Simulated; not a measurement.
# Si4Nb4Ir4, r2SCAN: a self-consistent calculation at fixed positions

Program: an electronic-structure code (development build), plane waves with its own PAW datasets. The cell is a slab in vacuum. It was generated, and needn't be a real material.

## Input

Lengths are in Å, energies in eV and positions fractional. Keys for the starting density, mixing and convergence are left out.

```yaml
crystal:
  lattice:
    - [3.739168, 0.0, 0.0]
    - [0.473686, -6.401359, 0.0]
    - [0.0, 0.0, 23.52346105]
  atoms:
    - { symbol: Si, position: [0.250815, 0.749649, 0.43103095] }
    - { symbol: Si, position: [0.789537, 0.768033, 0.58534299] }
    - { symbol: Si, position: [0.279739, 0.224689, 0.36134139] }
    - { symbol: Si, position: [0.787326, 0.264696, 0.5034568] }
    - { symbol: Nb, position: [0.212259, 0.945427, 0.53031494] }
    - { symbol: Nb, position: [0.735075, 0.503421, 0.37548594] }
    - { symbol: Nb, position: [0.231395, 0.424962, 0.58273737] }
    - { symbol: Nb, position: [0.721718, 0.026807, 0.42344459] }
    - { symbol: Ir, position: [0.266192, 0.358483, 0.44434478] }
    - { symbol: Ir, position: [0.730811, 0.153395, 0.61052173] }
    - { symbol: Ir, position: [0.293416, 0.873074, 0.63865862] }
    - { symbol: Ir, position: [0.80254, 0.664519, 0.49048617] }
kpoints:
  mp_grid: { grid: [5, 3, 1], shift: [0.5, 0.0, 0.0] }
magnetization:
  spin_polarized: false
scf:
  occupations: { method: cold, width: 0.0545 }
  lower_state_search: "off"
hamiltonian:
  pseudopotentials: { kind: paw }
  xc: r2scan
efield:
  axis: 3
  dipole_correction: true
basis:
  ecutwfc: 500
```

## Result

- Free energy: -68603.8187 eV per cell, -5716.9849 eV per atom (its zero depends on the PAW datasets)
- Energy extrapolated to zero smearing: -68603.8182 eV per cell
- Valence electrons: 136
- k-points at the start of the run: 8
- Spin: not polarised

Electrons near each atom are the smooth valence density's integral over a sphere (radii in Å: Si 1.40, Nb 1.40, Ir 1.40). The spheres may overlap, only waves up to 11 Å⁻¹ are summed, and the values aren't ionic charges.

| Atom | Electrons |
|---|---|
| Si 1 | 4.08 |
| Si 2 | 4.33 |
| Si 3 | 3.98 |
| Si 4 | 4.05 |
| Nb 5 | 11.56 |
| Nb 6 | 11.35 |
| Nb 7 | 11.19 |
| Nb 8 | 11.55 |
| Ir 9 | 16.66 |
| Ir 10 | 16.11 |
| Ir 11 | 16.11 |
| Ir 12 | 16.47 |

Long-wave Fourier components of the smooth valence density, as its integral over the cell times exp(-iG·r), in electrons:

| h k l | d, Å | Re | Im |
|---|---|---|---|
| 0 0 1 | 23.523 | -114 | 8.16 |
| 0 0 2 | 11.762 | 61.0 | -9.41 |
| 0 0 3 | 7.841 | -6.50 | 1.78 |
| 0 1 0 | 6.401 | 3.02 | -3.41 |
| 0 1 1 | 6.177 | -5.62 | 19.0 |
| 0 1 -1 | 6.177 | 4.22 | -14.1 |
| 0 0 4 | 5.881 | -24.5 | 10.4 |
| 0 1 2 | 5.623 | 1.29 | -21.5 |
| 0 1 -2 | 5.623 | -10.0 | 22.8 |
| 0 1 3 | 4.959 | 5.80 | 8.13 |
| 0 1 -3 | 4.959 | 10.4 | -20.5 |
| 0 0 5 | 4.705 | 26.0 | -19.7 |
| 0 1 4 | 4.331 | -8.56 | 13.2 |
| 0 1 -4 | 4.331 | -6.65 | 13.4 |

This state isn't known to be the ground state.
